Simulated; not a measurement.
# Ni4Si2, a composed functional: a self-consistent calculation at fixed positions

Program: an electronic-structure code (development build), plane waves with its own PAW datasets. The cell is a known structure type with other elements put in, at an estimated volume. It was generated, and needn't be a real material.

## Input

Lengths are in Å, energies in eV and positions fractional. Keys for the starting density, mixing and convergence are left out.

```yaml
crystal:
  lattice:
    - [-2.74408346, 2.74408346, 2.30861917]
    - [2.74408346, -2.74408346, 2.30861917]
    - [2.74408346, 2.74408346, -2.30861917]
  atoms:
    - { symbol: Ni, position: [0.6663, 0.1663, 0.8326], spin: 2.0 }
    - { symbol: Ni, position: [0.1663, 0.3337, 0.5], spin: 2.0 }
    - { symbol: Ni, position: [0.3337, 0.8337, 0.1674], spin: 2.0 }
    - { symbol: Ni, position: [0.8337, 0.6663, 0.5], spin: 2.0 }
    - { symbol: Si, position: [0.25, 0.25, 0.0], spin: 0.0 }
    - { symbol: Si, position: [0.75, 0.75, 0.0], spin: 0.0 }
kpoints:
  mp_grid: { grid: [3, 3, 3], shift: [0, 0, 0] }
magnetization:
  spin_polarized: true
scf:
  occupations: { method: gaussian, width: 0.1415 }
hamiltonian:
  pseudopotentials: { kind: paw }
  xc:
    exchange: pbe
    correlation: pbe
    exx: { coeff: 0.128, omega: 0.304 }
basis:
  ecutwfc: 420
```

## Result

The hybrid ran on the mesh above. Its free energy and density were then corrected to a 5×5×5 mesh, by adding the change that a PBE run showed between the two meshes.

- Free energy: -24628.8088 eV per cell, -4104.8015 eV per atom (its zero depends on the PAW datasets)
- Valence electrons: 80
- k-points at the start of the run: 6
- Spin: collinear
- Total spin moment of the cell: about -0.1 μB

Electrons near each atom are the smooth valence density's integral over a sphere (radii in Å: Ni 1.38, Si 1.40). The spheres may overlap, only waves up to 11 Å⁻¹ are summed, and the values aren't ionic charges. The spin moments are the program's own, from other spheres that don't overlap.

| Atom | Electrons | Spin moment, μB |
|---|---|---|
| Ni 1 | 17.93 | -0.02 |
| Ni 2 | 17.93 | -0.02 |
| Ni 3 | 17.93 | -0.02 |
| Ni 4 | 17.93 | -0.02 |
| Si 5 | 4.16 | 0.00 |
| Si 6 | 4.16 | 0.00 |

Long-wave Fourier components of the smooth valence density, as its integral over the cell times exp(-iG·r), in electrons:

| h k l | d, Å | Re | Im |
|---|---|---|---|
| 0 0 1 | 3.881 | -11.5 | 0.00 |
| 1 -1 0 | 3.881 | -11.5 | 0.00 |
| 1 -1 1 | 2.744 | -24.4 | 0.00 |
| 1 -1 -1 | 2.744 | -24.4 | 0.00 |
| 1 1 -1 | 2.309 | 46.2 | 0.00 |
| 2 -1 -1 | 2.167 | -33.6 | 0.00 |
| 0 1 1 | 2.167 | 33.6 | 0.00 |
| 0 1 -2 | 2.167 | -33.6 | 0.00 |
| 1 0 1 | 2.167 | -33.6 | 0.00 |
| 1 0 -2 | 2.167 | 33.6 | 0.00 |
| 1 -2 0 | 2.167 | -33.6 | 0.00 |
| 1 -2 1 | 2.167 | 33.6 | 0.00 |
| 2 -1 0 | 2.167 | 33.6 | 0.00 |
| 0 2 -1 | 1.984 | -10.4 | 0.00 |

This state isn't known to be the ground state.
